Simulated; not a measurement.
# Rh3BLu, r2SCAN: a self-consistent calculation at fixed positions

Program: an electronic-structure code (development build), plane waves with its own PAW datasets. The cell is strained, with displaced atoms. It was generated, and needn't be a real material.

## Input

Lengths are in Å, energies in eV and positions fractional. Keys for the starting density, mixing and convergence are left out.

```yaml
crystal:
  lattice:
    - [4.12918, 0.060642, -0.084451]
    - [0.060642, 4.224365, 0.001171]
    - [-0.084451, 0.001171, 4.133539]
  atoms:
    - { symbol: Rh, position: [0.995062, 0.523785, 0.505005] }
    - { symbol: Rh, position: [0.48428, 0.983758, 0.496703] }
    - { symbol: Rh, position: [0.48623, 0.529359, 0.011827] }
    - { symbol: B, position: [0.542511, 0.505476, 0.508845] }
    - { symbol: Lu, position: [0.98732, 0.992429, 0.023915] }
kpoints:
  mp_grid: { grid: [4, 4, 4], shift: [0.0, 0.0, 0.5] }
magnetization:
  spin_polarized: false
scf:
  occupations: { method: fermi_dirac }
  lower_state_search: "off"
hamiltonian:
  pseudopotentials: { kind: paw }
  xc: r2scan
basis:
  ecutwfc: 500
```

## Result

- Free energy: -34149.9205 eV per cell, -6829.9841 eV per atom (its zero depends on the PAW datasets)
- Energy extrapolated to zero smearing: -34149.8701 eV per cell
- Valence electrons: 79
- k-points at the start of the run: 32
- Spin: not polarised

Electrons near each atom are the smooth valence density's integral over a sphere (radii in Å: Rh 1.40, B 1.15, Lu 1.40). The spheres may overlap, only waves up to 11 Å⁻¹ are summed, and the values aren't ionic charges.

| Atom | Electrons |
|---|---|
| Rh 1 | 16.62 |
| Rh 2 | 16.52 |
| Rh 3 | 16.54 |
| B 4 | 3.60 |
| Lu 5 | 22.98 |

Long-wave Fourier components of the smooth valence density, as its integral over the cell times exp(-iG·r), in electrons:

| h k l | d, Å | Re | Im |
|---|---|---|---|
| 0 1 0 | 4.223 | 5.16 | 6.86 |
| 0 0 1 | 4.131 | 4.64 | -3.75 |
| 1 0 0 | 4.125 | 4.99 | 0.10 |
| 1 1 0 | 2.995 | 7.80 | -0.20 |
| 1 0 -1 | 2.981 | 7.41 | 2.03 |
| 0 1 1 | 2.955 | 7.90 | -2.36 |
| 0 1 -1 | 2.951 | 7.42 | 2.44 |
| 1 -1 0 | 2.909 | 7.41 | 1.14 |
| 1 0 1 | 2.861 | 7.43 | -0.53 |
| 1 1 -1 | 2.458 | 39.7 | 5.01 |
| 1 -1 -1 | 2.413 | 38.8 | 7.37 |
| 1 1 1 | 2.392 | 39.0 | -0.83 |
| 1 -1 1 | 2.346 | 38.2 | 1.55 |
| 0 2 0 | 2.111 | 34.5 | -2.01 |

This state isn't known to be the ground state.
